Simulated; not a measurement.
# Si2YAu2, a composed functional: a self-consistent calculation at fixed positions

Program: an electronic-structure code (development build), plane waves with its own PAW datasets. The cell is a known structure type with other elements put in, then strained and with its atoms displaced. It was generated, and needn't be a real material.

## Input

Lengths are in Å, energies in eV and positions fractional. Keys for the starting density, mixing and convergence are left out.

```yaml
crystal:
  lattice:
    - [0.062331, 4.340128, -0.068547]
    - [4.124661, 0.062331, -0.042486]
    - [2.144614, 2.283704, -5.203506]
  atoms:
    - { symbol: Si, position: [0.423971, 0.391818, 0.225895] }
    - { symbol: Si, position: [0.655894, 0.584226, 0.795924] }
    - { symbol: "Y", position: [0.99916, 0.977058, 0.005874] }
    - { symbol: Au, position: [0.784372, 0.228794, 0.516498] }
    - { symbol: Au, position: [0.236384, 0.778605, 0.508649] }
kpoints:
  mp_grid: { grid: [3, 3, 2], shift: [0, 0, 0] }
magnetization:
  spin_polarized: false
scf:
  occupations: { method: fermi_dirac }
hamiltonian:
  pseudopotentials: { kind: paw }
  xc:
    exchange: pbe
    correlation: pbe
    exx: { coeff: 0.498, omega: 0.31 }
basis:
  ecutwfc: 420
```

## Result

The hybrid ran on the mesh above. Its free energy and density were then corrected to a 5×5×4 mesh, by adding the change that a PBE run showed between the two meshes.

- Free energy: -31440.0542 eV per cell, -6288.0108 eV per atom (its zero depends on the PAW datasets)
- Valence electrons: 57
- k-points at the start of the run: 10
- Spin: not polarised

Electrons near each atom are the smooth valence density's integral over a sphere (radii in Å: Si 1.40, Y 1.40, Au 1.40). The spheres may overlap, only waves up to 11 Å⁻¹ are summed, and the values aren't ionic charges.

| Atom | Electrons |
|---|---|
| Si 1 | 3.67 |
| Si 2 | 3.74 |
| Y 3 | 8.71 |
| Au 4 | 18.12 |
| Au 5 | 18.17 |

Long-wave Fourier components of the smooth valence density, as its integral over the cell times exp(-iG·r), in electrons:

| h k l | d, Å | Re | Im |
|---|---|---|---|
| 0 0 1 | 5.145 | -22.5 | 2.15 |
| 1 0 1 | 4.042 | -1.19 | 1.56 |
| 1 0 0 | 3.953 | 8.22 | 0.52 |
| 0 1 1 | 3.853 | 0.16 | 1.09 |
| 0 1 0 | 3.801 | 7.82 | 0.62 |
| 1 1 1 | 3.032 | -16.1 | 4.02 |
| 1 -1 0 | 2.946 | -15.2 | -0.44 |
| 1 0 2 | 2.732 | 9.24 | -1.44 |
| 0 1 2 | 2.663 | 7.24 | -0.13 |
| 1 1 2 | 2.655 | 24.9 | -4.85 |
| 1 0 -1 | 2.650 | 2.34 | 0.05 |
| 0 1 -1 | 2.612 | 0.92 | 0.63 |
| 0 0 2 | 2.573 | 23.0 | -3.33 |
| 1 1 0 | 2.572 | 24.5 | -1.21 |

This state isn't known to be the ground state.
